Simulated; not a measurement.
# Sc2Ni2O6, a composed functional: a self-consistent calculation at fixed positions

Program: an electronic-structure code (development build), plane waves with its own PAW datasets. The cell is a known structure type with other elements put in, at an estimated volume. It was generated, and needn't be a real material.

## Input

Lengths are in Å, energies in eV and positions fractional. Keys for the starting density, mixing and convergence are left out.

```yaml
crystal:
  lattice:
    - [2.58348265, 4.47472207, 0.0]
    - [-2.58348265, 4.47472207, 0.0]
    - [0.0, -2.98314472, 4.61876074]
  atoms:
    - { symbol: Sc, position: [0.2105, 0.2105, 0.6315] }
    - { symbol: Sc, position: [0.7105, 0.7105, 0.1315] }
    - { symbol: Ni, position: [0.0, 0.0, 0.0] }
    - { symbol: Ni, position: [0.5, 0.5, 0.5] }
    - { symbol: O, position: [0.1205, 0.3997, 0.3135] }
    - { symbol: O, position: [0.7933, 0.1205, 0.3135] }
    - { symbol: O, position: [0.3997, 0.7933, 0.3135] }
    - { symbol: O, position: [0.2933, 0.8997, 0.8135] }
    - { symbol: O, position: [0.8997, 0.6205, 0.8135] }
    - { symbol: O, position: [0.6205, 0.2933, 0.8135] }
kpoints:
  mp_grid: { grid: [4, 4, 4], shift: [0.0, 0.0, 0.0] }
magnetization:
  spin_polarized: false
scf:
  occupations: { method: methfessel_paxton, width: 0.1856 }
  lower_state_search: "off"
hamiltonian:
  pseudopotentials: { kind: paw }
  xc: { exchange: { slater: 0.43, rpw86: 0.57 }, correlation: pbesol }
total_charge: -2
basis:
  ecutwfc: 420
```

## Result

- Free energy: -19244.6924 eV per cell, -1924.4692 eV per atom (its zero depends on the PAW datasets)
- Energy extrapolated to zero smearing: -19244.6912 eV per cell
- Valence electrons: 96
- k-points at the start of the run: 13
- Spin: not polarised

Electrons near each atom are the smooth valence density's integral over a sphere (radii in Å: Sc 1.40, Ni 1.38, O 0.95). The spheres may overlap, only waves up to 11 Å⁻¹ are summed, and the values aren't ionic charges.

| Atom | Electrons |
|---|---|
| Sc 1 | 10.35 |
| Sc 2 | 10.35 |
| Ni 3 | 18.23 |
| Ni 4 | 18.23 |
| O 5 | 5.75 |
| O 6 | 5.75 |
| O 7 | 5.75 |
| O 8 | 5.75 |
| O 9 | 5.75 |
| O 10 | 5.75 |

Long-wave Fourier components of the smooth valence density, as its integral over the cell times exp(-iG·r), in electrons:

| h k l | d, Å | Re | Im |
|---|---|---|---|
| 0 1 -1 | 3.759 | 18.7 | 10.1 |
| 1 0 -1 | 3.759 | 18.7 | 10.1 |
| 1 1 0 | 3.759 | 18.7 | -10.1 |
| 0 1 1 | 2.739 | 29.2 | 9.41 |
| 1 0 1 | 2.739 | 29.2 | 9.41 |
| 1 1 -2 | 2.739 | 29.2 | -9.41 |
| 1 2 -1 | 2.583 | 24.6 | 0.00 |
| 1 -1 0 | 2.583 | 24.6 | 0.00 |
| 2 1 -1 | 2.583 | 24.6 | 0.00 |
| 0 0 2 | 2.309 | 7.43 | 5.71 |
| 1 2 0 | 2.255 | 16.2 | -6.80 |
| 2 1 0 | 2.255 | -16.2 | 6.80 |
| 1 -1 1 | 2.255 | 16.2 | -6.80 |
| 1 -1 -1 | 2.255 | -16.2 | -6.80 |

This state isn't known to be the ground state.
